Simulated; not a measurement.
# Si2ThOs2, PBE: a self-consistent calculation at fixed positions

Program: an electronic-structure code (development build), plane waves with its own PAW datasets. The cell matches entry 1538228 of the Crystallography Open Database, at 0.979 times its volume per atom.

## Input

Lengths are in Å, energies in eV and positions fractional. Keys for the starting density, mixing and convergence are left out.

```yaml
crystal:
  lattice:
    - [0.0, 4.160259, 0.0]
    - [4.160259, 0.0, 0.0]
    - [2.080129, 2.080129, -4.870532]
  atoms:
    - { symbol: Si, position: [0.375, 0.375, 0.25] }
    - { symbol: Si, position: [0.625, 0.625, 0.75] }
    - { symbol: Th, position: [0.0, 0.0, 0.0] }
    - { symbol: Os, position: [0.75, 0.25, 0.5] }
    - { symbol: Os, position: [0.25, 0.75, 0.5] }
kpoints:
  mp_grid: { grid: [5, 5, 4], shift: [0.5, 0.5, 0.0] }
magnetization:
  spin_polarized: false
scf:
  occupations: { method: fermi_dirac }
  lower_state_search: "off"
hamiltonian:
  pseudopotentials: { kind: paw }
  xc: pbe
basis:
  ecutwfc: 420
```

## Result

- Free energy: -37278.1011 eV per cell, -7455.6202 eV per atom (its zero depends on the PAW datasets)
- Energy extrapolated to zero smearing: -37278.0532 eV per cell
- Valence electrons: 52
- k-points at the start of the run: 33
- Spin: not polarised

Electrons near each atom are the smooth valence density's integral over a sphere (radii in Å: Si 1.40, Th 1.40, Os 1.40). The spheres may overlap, only waves up to 11 Å⁻¹ are summed, and the values aren't ionic charges.

| Atom | Electrons |
|---|---|
| Si 1 | 4.15 |
| Si 2 | 4.15 |
| Th 3 | 8.60 |
| Os 4 | 15.18 |
| Os 5 | 15.18 |

Long-wave Fourier components of the smooth valence density, as its integral over the cell times exp(-iG·r), in electrons:

| h k l | d, Å | Re | Im |
|---|---|---|---|
| 0 0 1 | 4.870 | -18.1 | 0.00 |
| 0 1 0 | 3.826 | 3.16 | 0.00 |
| 1 0 0 | 3.826 | 3.16 | 0.00 |
| 0 1 1 | 3.826 | 3.16 | 0.00 |
| 1 0 1 | 3.826 | 3.16 | 0.00 |
| 1 1 1 | 2.942 | -12.2 | 0.00 |
| 1 -1 0 | 2.942 | -12.2 | 0.00 |
| 0 1 -1 | 2.560 | 3.48 | 0.00 |
| 1 0 -1 | 2.560 | 3.48 | 0.00 |
| 0 1 2 | 2.560 | 3.48 | 0.00 |
| 1 0 2 | 2.560 | 3.48 | 0.00 |
| 1 1 0 | 2.518 | 17.2 | 0.00 |
| 1 1 2 | 2.518 | 17.2 | 0.00 |
| 1 -1 1 | 2.518 | 17.2 | 0.00 |

This state isn't known to be the ground state.
